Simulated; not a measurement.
# AsCOSH3, a composed functional: a self-consistent calculation at fixed positions

Program: an electronic-structure code (development build), plane waves with its own PAW datasets. The system is an isolated atom, molecule or cluster in a periodic box.

## Input

Lengths are in Å, energies in eV and positions fractional. Keys for the starting density, mixing and convergence are left out.

```yaml
crystal:
  lattice:
    - [9.195114, 0.0, 0.0]
    - [0.0, 9.637983, 0.0]
    - [0.0, 0.0, 11.796843]
  atoms:
    - { symbol: As, position: [0.482394661, 0.527937491, 0.679072023], spin: 2.0 }
    - { symbol: C, position: [0.49155168, 0.530943638, 0.510848072] }
    - { symbol: O, position: [0.524790403, 0.396565017, 0.47250182] }
    - { symbol: S, position: [0.531304094, 0.408200266, 0.325435753] }
    - { symbol: H, position: [0.574064574, 0.603434983, 0.486486754] }
    - { symbol: H, position: [0.382805382, 0.565340536, 0.480567597] }
    - { symbol: H, position: [0.617194618, 0.525388794, 0.320927977] }
kpoints:
  mp_grid: { grid: [1, 1, 1], shift: [0.0, 0.0, 0.0] }
magnetization:
  spin_polarized: true
scf:
  occupations: { method: fermi_dirac, width: 0.098 }
hamiltonian:
  pseudopotentials: { kind: paw }
  xc:
    exchange: { pbe: { weight: 1.0, kappa: 1.291, mu: 0.195 } }
    correlation: lyp
basis:
  ecutwfc: 420
```

## Result

- Free energy: -6609.9343 eV per cell, -944.2763 eV per atom (its zero depends on the PAW datasets)
- Energy extrapolated to zero smearing: -6609.9325 eV per cell
- Valence electrons: 34
- k-points at the start of the run: 1
- Spin: collinear
- Total spin moment of the cell: about 2.0 μB

Electrons near each atom are the smooth valence density's integral over a sphere (radii in Å: As 1.40, C 1.06, O 0.95, S 1.32, H 0.66). The spheres may overlap, only waves up to 11 Å⁻¹ are summed, and the values aren't ionic charges. The spin moments are the program's own, from other spheres that don't overlap.

| Atom | Electrons | Spin moment, μB |
|---|---|---|
| As 1 | 13.81 | 0.42 |
| C 2 | 4.65 | -0.01 |
| O 3 | 5.83 | 0.01 |
| S 4 | 5.63 | 0.00 |
| H 5 | 0.91 | 0.01 |
| H 6 | 0.86 | 0.01 |
| H 7 | 0.74 | 0.00 |

Long-wave Fourier components of the smooth valence density, as its integral over the cell times exp(-iG·r), in electrons:

| h k l | d, Å | Re | Im |
|---|---|---|---|
| 0 0 1 | 11.797 | -20.8 | 6.25 |
| 0 1 0 | 9.638 | -29.5 | -2.36 |
| 1 0 0 | 9.195 | -31.2 | 0.60 |
| 0 1 1 | 7.464 | 12.6 | -4.83 |
| 0 1 -1 | 7.464 | 23.0 | 9.01 |
| 1 0 1 | 7.252 | 22.0 | -6.96 |
| 1 0 -1 | 7.252 | 16.2 | 5.83 |
| 1 1 0 | 6.653 | 28.5 | 2.06 |
| 1 -1 0 | 6.653 | 25.8 | -2.37 |
| 0 0 2 | 5.898 | -1.42 | -3.95 |
| 1 1 1 | 5.795 | -15.0 | 4.89 |
| 1 1 -1 | 5.795 | -19.5 | -8.46 |
| 1 -1 1 | 5.795 | -22.8 | 9.57 |
| 1 -1 -1 | 5.795 | -8.21 | -4.97 |

This state isn't known to be the ground state.
